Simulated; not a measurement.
# As3Er, PBE: a self-consistent calculation at fixed positions

Program: an electronic-structure code (development build), plane waves with its own PAW datasets. The cell is a known structure type with other elements put in, then strained and with its atoms displaced. It was generated, and needn't be a real material.

## Input

Lengths are in Å, energies in eV and positions fractional. Keys for the starting density, mixing and convergence are left out.

```yaml
crystal:
  lattice:
    - [4.250504, -0.005205, 0.001789]
    - [-0.005205, 4.251731, 0.000939]
    - [0.001789, 0.000939, 4.246256]
  atoms:
    - { symbol: As, position: [0.059696, 0.597573, 0.554538] }
    - { symbol: As, position: [0.516421, 0.972741, 0.538458] }
    - { symbol: As, position: [0.454715, 0.477388, 0.018727] }
    - { symbol: Er, position: [0.058417, 0.06318, 0.036208] }
kpoints:
  mp_grid: { grid: [4, 4, 4], shift: [0.0, 0.0, 0.0] }
magnetization:
  spin_polarized: false
scf:
  occupations: { method: fermi_dirac }
  lower_state_search: "off"
hamiltonian:
  pseudopotentials: { kind: paw }
  xc: pbe
basis:
  ecutwfc: 420
```

## Result

- Free energy: -26655.3831 eV per cell, -6663.8458 eV per atom (its zero depends on the PAW datasets)
- Energy extrapolated to zero smearing: -26655.1553 eV per cell
- Valence electrons: 67
- k-points at the start of the run: 36
- Spin: not polarised

Electrons near each atom are the smooth valence density's integral over a sphere (radii in Å: As 1.40, Er 1.40). The spheres may overlap, only waves up to 11 Å⁻¹ are summed, and the values aren't ionic charges.

| Atom | Electrons |
|---|---|
| As 1 | 14.11 |
| As 2 | 14.07 |
| As 3 | 14.15 |
| Er 4 | 20.29 |

Long-wave Fourier components of the smooth valence density, as its integral over the cell times exp(-iG·r), in electrons:

| h k l | d, Å | Re | Im |
|---|---|---|---|
| 0 1 0 | 4.252 | 6.20 | 0.48 |
| 1 0 0 | 4.250 | 3.95 | -12.9 |
| 0 0 1 | 4.246 | 5.98 | 1.56 |
| 1 -1 0 | 3.010 | 5.10 | 2.15 |
| 1 0 1 | 3.005 | 3.98 | -6.65 |
| 0 1 1 | 3.005 | -2.49 | -16.2 |
| 0 1 -1 | 3.004 | 5.10 | -11.8 |
| 1 0 -1 | 3.003 | 5.07 | -4.34 |
| 1 1 0 | 3.002 | 3.96 | 1.76 |
| 1 -1 1 | 2.456 | 37.1 | -7.41 |
| 1 -1 -1 | 2.455 | 36.4 | 9.87 |
| 1 1 1 | 2.453 | 25.6 | -17.7 |
| 1 1 -1 | 2.450 | 33.2 | -4.52 |
| 0 2 0 | 2.126 | 24.6 | -10.2 |

This state isn't known to be the ground state.
